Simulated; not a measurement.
# Fe2C2O6, a composed functional: a self-consistent calculation at fixed positions

Program: an electronic-structure code (development build), plane waves with its own PAW datasets. The cell matches entry 9016499 of the Crystallography Open Database, at 1.004 times its volume per atom.

## Input

Lengths are in Å, energies in eV and positions fractional. Keys for the starting density, mixing and convergence are left out.

```yaml
crystal:
  lattice:
    - [2.18888867, 1.26375778, 4.24560292]
    - [-2.18888867, 1.26375778, 4.24560292]
    - [0.0, -2.52751556, 4.24560292]
  atoms:
    - { symbol: Fe, position: [0.0, 0.0, 0.0] }
    - { symbol: Fe, position: [0.5, 0.5, 0.5] }
    - { symbol: C, position: [0.25, 0.25, 0.25] }
    - { symbol: C, position: [0.75, 0.75, 0.75] }
    - { symbol: O, position: [0.5392, 0.9608, 0.25] }
    - { symbol: O, position: [0.25, 0.5392, 0.9608] }
    - { symbol: O, position: [0.9608, 0.25, 0.5392] }
    - { symbol: O, position: [0.4608, 0.0392, 0.75] }
    - { symbol: O, position: [0.75, 0.4608, 0.0392] }
    - { symbol: O, position: [0.0392, 0.75, 0.4608] }
kpoints:
  mp_grid: { grid: [5, 5, 5], shift: [0.5, 0.5, 0.5] }
magnetization:
  spin_polarized: false
scf:
  occupations: { method: gaussian, width: 0.2337 }
  lower_state_search: "off"
hamiltonian:
  pseudopotentials: { kind: paw }
  xc:
    exchange: { pbe: { weight: 1.0, kappa: 0.7, mu: 0.2525 } }
    correlation: pbe
basis:
  ecutwfc: 420
```

## Result

- Free energy: -12894.8844 eV per cell, -1289.4884 eV per atom (its zero depends on the PAW datasets)
- Energy extrapolated to zero smearing: -12894.8840 eV per cell
- Valence electrons: 76
- k-points at the start of the run: 19
- Spin: not polarised

Electrons near each atom are the smooth valence density's integral over a sphere (radii in Å: Fe 1.40, C 1.06, O 0.95). The spheres may overlap, only waves up to 11 Å⁻¹ are summed, and the values aren't ionic charges.

| Atom | Electrons |
|---|---|
| Fe 1 | 17.34 |
| Fe 2 | 17.34 |
| C 3 | 6.27 |
| C 4 | 6.27 |
| O 5 | 6.12 |
| O 6 | 6.12 |
| O 7 | 6.12 |
| O 8 | 6.12 |
| O 9 | 6.12 |
| O 10 | 6.12 |

Long-wave Fourier components of the smooth valence density, as its integral over the cell times exp(-iG·r), in electrons:

| h k l | d, Å | Re | Im |
|---|---|---|---|
| 1 1 0 | 3.258 | 14.7 | 0.00 |
| 0 1 1 | 3.258 | 14.7 | 0.00 |
| 1 0 1 | 3.258 | 14.7 | 0.00 |
| 1 2 1 | 2.438 | 27.1 | 0.00 |
| 1 1 2 | 2.438 | 27.1 | 0.00 |
| 2 1 1 | 2.438 | 27.1 | 0.00 |
| 0 1 -1 | 2.189 | 11.7 | 0.00 |
| 1 0 -1 | 2.189 | 11.7 | 0.00 |
| 1 -1 0 | 2.189 | 11.7 | 0.00 |
| 2 2 2 | 2.123 | -4.28 | 0.00 |
| 0 2 1 | 1.946 | 14.2 | 0.00 |
| 1 2 0 | 1.946 | -14.2 | 0.00 |
| 2 1 0 | 1.946 | 14.2 | 0.00 |
| 0 1 2 | 1.946 | -14.2 | 0.00 |

This state isn't known to be the ground state.
